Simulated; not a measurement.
# Sm4Pt8, PBE: a self-consistent calculation at fixed positions

Program: an electronic-structure code (development build), plane waves with its own PAW datasets. The cell matches entry 1537935 of the Crystallography Open Database, at 1.041 times its volume per atom.

## Input

Lengths are in Å, energies in eV and positions fractional. Keys for the starting density, mixing and convergence are left out.

```yaml
crystal:
  lattice:
    - [3.88155208, 3.88155208, 7.76310416]
    - [7.76310416, 3.88155208, 3.88155208]
    - [3.88155208, 7.76310416, 3.88155208]
  atoms:
    - { symbol: Sm, position: [0.0, 0.0, 0.0], spin: 5.0 }
    - { symbol: Sm, position: [0.5, 0.5, 0.5], spin: 5.0 }
    - { symbol: Sm, position: [0.125, 0.125, 0.125], spin: 5.0 }
    - { symbol: Sm, position: [0.625, 0.625, 0.625], spin: 5.0 }
    - { symbol: Pt, position: [0.3125, 0.3125, 0.3125] }
    - { symbol: Pt, position: [0.8125, 0.8125, 0.8125] }
    - { symbol: Pt, position: [0.0625, 0.5625, 0.0625] }
    - { symbol: Pt, position: [0.5625, 0.0625, 0.5625] }
    - { symbol: Pt, position: [0.0625, 0.5625, 0.5625] }
    - { symbol: Pt, position: [0.5625, 0.0625, 0.0625] }
    - { symbol: Pt, position: [0.0625, 0.0625, 0.5625] }
    - { symbol: Pt, position: [0.5625, 0.5625, 0.0625] }
kpoints:
  mp_grid: { grid: [4, 4, 4], shift: [0.5, 0.5, 0.5] }
magnetization:
  spin_polarized: true
scf:
  occupations: { method: fermi_dirac, width: 0.0462 }
hamiltonian:
  pseudopotentials: { kind: paw }
  xc: pbe
basis:
  ecutwfc: 420
```

## Result

- Free energy: -133174.2749 eV per cell, -11097.8562 eV per atom (its zero depends on the PAW datasets)
- Energy extrapolated to zero smearing: -133174.1351 eV per cell
- Valence electrons: 208
- k-points at the start of the run: 10
- Spin: collinear

Electrons near each atom are the smooth valence density's integral over a sphere (radii in Å: Sm 1.40, Pt 1.40). The spheres may overlap, only waves up to 11 Å⁻¹ are summed, and the values aren't ionic charges. The spin moments are the program's own, from other spheres that don't overlap.

| Atom | Electrons | Spin moment, μB |
|---|---|---|
| Sm 1 | 13.79 | 5.61 |
| Sm 2 | 13.79 | 5.61 |
| Sm 3 | 13.79 | 5.61 |
| Sm 4 | 13.79 | 5.61 |
| Pt 5 | 17.05 | -0.04 |
| Pt 6 | 17.05 | -0.04 |
| Pt 7 | 17.06 | -0.04 |
| Pt 8 | 17.06 | -0.04 |
| Pt 9 | 17.06 | -0.04 |
| Pt 10 | 17.06 | -0.04 |
| Pt 11 | 17.06 | -0.04 |
| Pt 12 | 17.06 | -0.04 |

Long-wave Fourier components of the smooth valence density, as its integral over the cell times exp(-iG·r), in electrons:

| h k l | d, Å | Re | Im |
|---|---|---|---|
| 0 1 1 | 4.482 | -16.7 | 16.7 |
| 1 0 1 | 4.482 | -16.7 | 16.7 |
| 1 1 0 | 4.482 | -16.7 | 16.7 |
| 2 2 2 | 4.482 | -16.8 | -16.8 |
| 0 1 -1 | 2.745 | 31.6 | 0.00 |
| 1 0 -1 | 2.745 | 31.6 | 0.00 |
| 1 -1 0 | 2.745 | 31.6 | 0.00 |
| 3 2 3 | 2.745 | 31.6 | 0.00 |
| 3 3 2 | 2.745 | 31.6 | 0.00 |
| 2 3 3 | 2.745 | 31.6 | 0.00 |
| 0 0 2 | 2.341 | 36.3 | -36.3 |
| 0 2 0 | 2.341 | 36.3 | -36.3 |
| 1 2 3 | 2.341 | 36.3 | 36.3 |
| 1 3 2 | 2.341 | 36.3 | 36.3 |

This state isn't known to be the ground state. An open f shell has many self-consistent states, and a run often ends in a higher one.
